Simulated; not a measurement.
# Bi2I2Ba2, r2SCAN with spin-orbit coupling: a self-consistent calculation at fixed positions

Program: an electronic-structure code (development build), plane waves with its own PAW datasets. The cell is a known structure type with other elements put in, at an estimated volume. It was generated, and needn't be a real material.

## Input

Lengths are in Å, energies in eV and positions fractional. Keys for the starting density, mixing and convergence are left out.

```yaml
crystal:
  lattice:
    - [2.66326, 4.612902, 0.0]
    - [-2.66326, 4.612902, 0.0]
    - [0.0, 0.0, 10.074166]
  atoms:
    - { symbol: Bi, position: [0.3333, 0.3334, 0.75] }
    - { symbol: Bi, position: [0.6666, 0.6667, 0.25] }
    - { symbol: I, position: [0.0, 0.0, 0.0] }
    - { symbol: I, position: [0.0, 0.0, 0.5] }
    - { symbol: Ba, position: [0.3333, 0.3334, 0.25] }
    - { symbol: Ba, position: [0.6666, 0.6667, 0.75] }
kpoints:
  mp_grid: { grid: [4, 4, 2], shift: [0.0, 0.0, 0.0] }
magnetization:
  noncollinear: true
  spin_orbit: true
scf:
  occupations: { method: fermi_dirac }
hamiltonian:
  pseudopotentials: { kind: paw_fr }
  xc: r2scan
basis:
  ecutwfc: 500
```

## Result

- Free energy: -51692.3665 eV per cell, -8615.3944 eV per atom (its zero depends on the PAW datasets)
- Energy extrapolated to zero smearing: -51692.2785 eV per cell
- Valence electrons: 84
- k-points at the start of the run: 14
- Spin: spinor wavefunctions, with every site's spin moment under 0.01 μB

Electrons near each atom are the smooth valence density's integral over a sphere (radii in Å: Bi 1.40, I 1.40, Ba 1.40). The spheres may overlap, only waves up to 11 Å⁻¹ are summed, and the values aren't ionic charges.

| Atom | Electrons |
|---|---|
| Bi 1 | 13.07 |
| Bi 2 | 13.07 |
| I 3 | 15.06 |
| I 4 | 15.06 |
| Ba 5 | 7.44 |
| Ba 6 | 7.44 |

Long-wave Fourier components of the smooth valence density, as its integral over the cell times exp(-iG·r), in electrons:

| h k l | d, Å | Re | Im |
|---|---|---|---|
| 0 0 2 | 5.037 | -8.75 | 0.00 |
| 1 1 0 | 4.613 | 9.69 | 0.00 |
| 0 1 0 | 4.613 | 9.68 | 0.01 |
| 1 0 0 | 4.613 | 9.68 | -0.01 |
| 1 1 1 | 4.194 | -9.04 | 0.00 |
| 1 1 -1 | 4.194 | 9.04 | 0.00 |
| 0 1 1 | 4.194 | 9.04 | 0.00 |
| 0 1 -1 | 4.194 | -9.04 | 0.00 |
| 1 0 1 | 4.194 | 9.04 | 0.00 |
| 1 0 -1 | 4.194 | -9.04 | 0.00 |
| 1 1 2 | 3.402 | 35.6 | 0.00 |
| 1 1 -2 | 3.402 | 35.6 | 0.00 |
| 0 1 2 | 3.402 | 35.6 | 0.00 |
| 0 1 -2 | 3.402 | 35.6 | 0.00 |

This state isn't known to be the ground state.
